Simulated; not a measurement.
# Rb2Cu2S8, PBE: a self-consistent calculation at fixed positions

Program: an electronic-structure code (development build), plane waves with its own PAW datasets. The cell is a known structure type with other elements put in, then strained and with its atoms displaced. It was generated, and needn't be a real material.

## Input

Lengths are in Å, energies in eV and positions fractional. Keys for the starting density, mixing and convergence are left out.

```yaml
crystal:
  lattice:
    - [5.314128, 0.001503, 0.008873]
    - [-2.460686, 6.799308, 0.11426]
    - [-1.07096, -2.809844, 8.278149]
  atoms:
    - { symbol: Rb, position: [0.384342, 0.662647, 0.257109] }
    - { symbol: Rb, position: [0.631155, 0.346675, 0.740101] }
    - { symbol: Cu, position: [0.252649, 0.021767, 0.993437] }
    - { symbol: Cu, position: [0.746465, 0.993921, 0.982231] }
    - { symbol: S, position: [0.004435, 0.094672, 0.819689] }
    - { symbol: S, position: [0.98014, 0.917019, 0.174412] }
    - { symbol: S, position: [0.660284, 0.276605, 0.13564] }
    - { symbol: S, position: [0.335267, 0.722339, 0.8607] }
    - { symbol: S, position: [0.081734, 0.184342, 0.368429] }
    - { symbol: S, position: [0.916862, 0.809107, 0.625102] }
    - { symbol: S, position: [0.723795, 0.239066, 0.345912] }
    - { symbol: S, position: [0.254469, 0.744447, 0.648135] }
kpoints:
  mp_grid: { grid: [4, 3, 2], shift: [0.5, 0.5, 0.5] }
magnetization:
  spin_polarized: false
scf:
  occupations: { method: fermi_dirac }
  lower_state_search: "off"
hamiltonian:
  pseudopotentials: { kind: paw }
  xc: pbe
basis:
  ecutwfc: 420
```

## Result

- Free energy: -27005.7483 eV per cell, -2250.4790 eV per atom (its zero depends on the PAW datasets)
- Energy extrapolated to zero smearing: -27005.7473 eV per cell
- Valence electrons: 104
- k-points at the start of the run: 12
- Spin: not polarised

Electrons near each atom are the smooth valence density's integral over a sphere (radii in Å: Rb 1.40, Cu 1.40, S 1.32). The spheres may overlap, only waves up to 11 Å⁻¹ are summed, and the values aren't ionic charges.

| Atom | Electrons |
|---|---|
| Rb 1 | 7.44 |
| Rb 2 | 7.44 |
| Cu 3 | 18.92 |
| Cu 4 | 18.99 |
| S 5 | 5.52 |
| S 6 | 5.49 |
| S 7 | 5.67 |
| S 8 | 5.68 |
| S 9 | 5.50 |
| S 10 | 5.50 |
| S 11 | 5.70 |
| S 12 | 5.80 |

Long-wave Fourier components of the smooth valence density, as its integral over the cell times exp(-iG·r), in electrons:

| h k l | d, Å | Re | Im |
|---|---|---|---|
| 0 0 1 | 8.328 | 33.6 | 2.67 |
| 0 1 0 | 6.477 | 38.3 | -1.75 |
| 0 1 -1 | 6.091 | 40.5 | -3.73 |
| 1 -1 0 | 4.900 | -0.74 | 0.49 |
| 1 0 0 | 4.872 | 1.23 | 0.80 |
| 1 0 -1 | 4.684 | -4.07 | -0.80 |
| 0 1 1 | 4.492 | 29.3 | -0.35 |
| 1 -1 1 | 4.236 | 7.60 | -0.02 |
| 1 -1 -1 | 4.210 | -3.95 | 0.94 |
| 0 0 2 | 4.164 | 11.9 | 4.47 |
| 0 1 -2 | 4.120 | 25.3 | -6.49 |
| 1 0 1 | 3.849 | -3.69 | 0.79 |
| 1 0 -2 | 3.584 | 1.36 | -0.35 |
| 1 1 -1 | 3.483 | 1.13 | -0.23 |

This state isn't known to be the ground state.
